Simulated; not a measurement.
# Al2C2Ru, r2SCAN +U: a self-consistent calculation at fixed positions

Program: an electronic-structure code (development build), plane waves with its own PAW datasets. The cell is a known structure type with other elements put in, then strained and with its atoms displaced. It was generated, and needn't be a real material.

## Input

Lengths are in Å, energies in eV and positions fractional. Keys for the starting density, mixing and convergence are left out.

```yaml
crystal:
  lattice:
    - [3.427936, -0.015638, -0.004588]
    - [-1.727511, 2.965458, -0.003063]
    - [-0.007903, -0.010655, 5.907844]
  atoms:
    - { symbol: Al, position: [0.373149, 0.677934, 0.360442] }
    - { symbol: Al, position: [0.686236, 0.3144, 0.60796] }
    - { symbol: C, position: [0.339307, 0.667092, 0.717758] }
    - { symbol: C, position: [0.65805, 0.298672, 0.281948] }
    - { symbol: Ru, position: [0.94198, 0.985231, 0.972028] }
kpoints:
  mp_grid: { grid: [6, 6, 3], shift: [0.0, 0.0, 0.5] }
magnetization:
  spin_polarized: false
scf:
  occupations: { method: fermi_dirac, width: 0.0212 }
  lower_state_search: "off"
hamiltonian:
  pseudopotentials: { kind: paw }
  xc: r2scan
  hubbard:
    projectors: all-electron-ortho-atomic
    sites: [{ species: Ru, l: d, u_eff: 3.72 }]
basis:
  ecutwfc: 500
```

## Result

- Free energy: -7469.3254 eV per cell, -1493.8651 eV per atom (its zero depends on the PAW datasets)
- Energy extrapolated to zero smearing: -7469.3254 eV per cell
- Valence electrons: 30
- k-points at the start of the run: 56
- Spin: not polarised

Electrons near each atom are the smooth valence density's integral over a sphere (radii in Å: Al 1.40, C 1.06, Ru 1.40). The spheres may overlap, only waves up to 11 Å⁻¹ are summed, and the values aren't ionic charges.

| Atom | Electrons |
|---|---|
| Al 1 | 3.08 |
| Al 2 | 3.12 |
| C 3 | 3.88 |
| C 4 | 3.97 |
| Ru 5 | 14.75 |

Eigenvalues of the Hubbard occupation matrices (for one spin):

- Ru 5 4d: 0.29 0.33 0.96 0.97 0.98

Long-wave Fourier components of the smooth valence density, as its integral over the cell times exp(-iG·r), in electrons:

| h k l | d, Å | Re | Im |
|---|---|---|---|
| 0 0 1 | 5.908 | 9.44 | 2.13 |
| 1 -1 0 | 2.978 | 5.93 | 2.94 |
| 0 1 0 | 2.958 | 7.16 | 0.62 |
| 1 0 0 | 2.954 | 5.69 | 3.50 |
| 0 0 2 | 2.954 | 4.56 | 3.39 |
| 1 -1 -1 | 2.660 | 12.4 | 0.46 |
| 1 -1 1 | 2.658 | 5.29 | 4.02 |
| 0 1 -1 | 2.648 | 12.5 | -0.25 |
| 1 0 -1 | 2.647 | 5.89 | 1.42 |
| 0 1 1 | 2.641 | 5.27 | 1.98 |
| 1 0 1 | 2.638 | 11.2 | 4.47 |
| 1 -1 -2 | 2.098 | 6.36 | -0.46 |
| 1 -1 2 | 2.096 | 7.50 | 3.46 |
| 0 1 -2 | 2.094 | 5.63 | -1.56 |

This state isn't known to be the ground state.
